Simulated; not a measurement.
# O6Ba2B2Ca, PBE: a self-consistent calculation at fixed positions

Program: an electronic-structure code (development build), plane waves with its own PAW datasets. The cell matches entry 1510656 of the Crystallography Open Database, at 0.967 times its volume per atom.

## Input

Lengths are in Å, energies in eV and positions fractional. Keys for the starting density, mixing and convergence are left out.

```yaml
crystal:
  lattice:
    - [4.76470914, 2.68595891, 0.0]
    - [4.76470914, -2.68595891, 0.0]
    - [3.21912571, 0.0, -5.71769052]
  atoms:
    - { symbol: O, position: [0.278, 0.278, 0.822] }
    - { symbol: O, position: [0.722, 0.722, 0.178] }
    - { symbol: Ba, position: [0.21117, 0.21117, 0.31685] }
    - { symbol: Ba, position: [0.78883, 0.78883, 0.68315] }
    - { symbol: O, position: [0.297, 0.739, 0.7257] }
    - { symbol: O, position: [0.261, 0.703, 0.2743] }
    - { symbol: O, position: [0.703, 0.261, 0.2743] }
    - { symbol: O, position: [0.739, 0.297, 0.7257] }
    - { symbol: B, position: [0.437, 0.437, 0.752] }
    - { symbol: B, position: [0.563, 0.563, 0.248] }
    - { symbol: Ca, position: [0.0, 0.0, 0.0] }
kpoints:
  mp_grid: { grid: [4, 4, 3], shift: [0.0, 0.0, 0.0] }
magnetization:
  spin_polarized: true
scf:
  occupations: { method: cold, width: 0.1409 }
hamiltonian:
  pseudopotentials: { kind: paw }
  xc: pbe
basis:
  ecutwfc: 420
```

## Result

- Free energy: -17448.7445 eV per cell, -1586.2495 eV per atom (its zero depends on the PAW datasets)
- Energy extrapolated to zero smearing: -17448.7445 eV per cell
- Valence electrons: 72
- k-points at the start of the run: 17
- Spin: collinear, with every site's spin moment under 0.01 μB

Electrons near each atom are the smooth valence density's integral over a sphere (radii in Å: O 0.95, Ba 1.40, B 1.15, Ca 1.40). The spheres may overlap, only waves up to 11 Å⁻¹ are summed, and the values aren't ionic charges.

| Atom | Electrons |
|---|---|
| O 1 | 5.88 |
| O 2 | 5.88 |
| Ba 3 | 7.41 |
| Ba 4 | 7.41 |
| O 5 | 5.88 |
| O 6 | 5.88 |
| O 7 | 5.88 |
| O 8 | 5.88 |
| B 9 | 5.49 |
| B 10 | 5.49 |
| Ca 11 | 8.74 |

Long-wave Fourier components of the smooth valence density, as its integral over the cell times exp(-iG·r), in electrons:

| h k l | d, Å | Re | Im |
|---|---|---|---|
| 0 0 1 | 5.718 | 3.92 | 0.00 |
| 1 1 1 | 4.600 | -2.37 | 0.00 |
| 0 1 0 | 4.510 | 1.02 | 0.00 |
| 1 0 0 | 4.510 | 1.02 | 0.00 |
| 1 1 0 | 4.152 | 10.6 | 0.00 |
| 0 1 1 | 4.114 | 6.41 | 0.00 |
| 1 0 1 | 4.114 | 6.41 | 0.00 |
| 1 1 2 | 3.199 | -4.72 | 0.00 |
| 0 1 -1 | 3.156 | 2.75 | 0.00 |
| 1 0 -1 | 3.156 | 2.75 | 0.00 |
| 0 0 2 | 2.859 | -23.5 | 0.00 |
| 1 1 -1 | 2.774 | 4.17 | 0.00 |
| 0 1 2 | 2.772 | 21.3 | 0.00 |
| 1 0 2 | 2.772 | 21.3 | 0.00 |

This state isn't known to be the ground state.
